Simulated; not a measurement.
# Se4TiZrS, a composed functional: a self-consistent calculation at fixed positions

Program: an electronic-structure code (development build), plane waves with its own PAW datasets. The cell is a crystal's, with a point defect. It was generated, and needn't be a real material.

## Input

Lengths are in Å, energies in eV and positions fractional. Keys for the starting density, mixing and convergence are left out.

```yaml
crystal:
  lattice:
    - [6.611842, 0.035474, -0.199647]
    - [0.021337, 4.060648, -0.074849]
    - [-0.20292, -0.126483, 6.527871]
  atoms:
    - { symbol: Se, position: [0.252731, 0.001483, 0.331609] }
    - { symbol: Se, position: [0.741798, 0.007777, 0.681174] }
    - { symbol: Ti, position: [0.996435, 0.991523, 0.002475] }
    - { symbol: Se, position: [0.244501, 0.492605, 0.832392] }
    - { symbol: Se, position: [0.7454, 0.503804, 0.170007] }
    - { symbol: Zr, position: [0.99579, 0.510371, 0.493057] }
    - { symbol: S, position: [0.558638, 0.955038, 0.995452] }
kpoints:
  mp_grid: { grid: [3, 5, 3], shift: [0.5, 0.5, 0.0] }
magnetization:
  spin_polarized: false
scf:
  occupations: { method: fermi_dirac }
  lower_state_search: "off"
hamiltonian:
  pseudopotentials: { kind: paw }
  xc: { exchange: r2scan, correlation: pbe }
basis:
  ecutwfc: 500
```

## Result

- Free energy: -29519.6284 eV per cell, -4217.0898 eV per atom (its zero depends on the PAW datasets)
- Energy extrapolated to zero smearing: -29519.5548 eV per cell
- Valence electrons: 94
- k-points at the start of the run: 23
- Spin: not polarised

Electrons near each atom are the smooth valence density's integral over a sphere (radii in Å: Se 1.40, Ti 1.40, Zr 1.40, S 1.32). The spheres may overlap, only waves up to 11 Å⁻¹ are summed, and the values aren't ionic charges.

| Atom | Electrons |
|---|---|
| Se 1 | 14.99 |
| Se 2 | 15.04 |
| Ti 3 | 10.47 |
| Se 4 | 14.99 |
| Se 5 | 15.07 |
| Zr 6 | 9.76 |
| S 7 | 5.13 |

Long-wave Fourier components of the smooth valence density, as its integral over the cell times exp(-iG·r), in electrons:

| h k l | d, Å | Re | Im |
|---|---|---|---|
| 1 0 0 | 6.602 | 14.8 | 2.17 |
| 0 0 1 | 6.515 | 6.45 | -0.03 |
| 1 0 -1 | 4.786 | -2.18 | 2.63 |
| 1 0 1 | 4.502 | -2.87 | 1.91 |
| 0 1 0 | 4.058 | 4.62 | 0.97 |
| 0 1 -1 | 3.504 | -5.81 | 0.32 |
| 1 1 0 | 3.471 | -3.15 | 1.13 |
| 1 -1 0 | 3.444 | -1.71 | 0.98 |
| 0 1 1 | 3.388 | -3.66 | 1.64 |
| 2 0 0 | 3.301 | -29.8 | -3.54 |
| 0 0 2 | 3.258 | -8.66 | 1.79 |
| 1 1 -1 | 3.148 | 50.0 | 2.09 |
| 1 -1 -1 | 3.045 | 50.6 | 4.12 |
| 1 -1 1 | 3.045 | -27.0 | 1.65 |

This state isn't known to be the ground state.
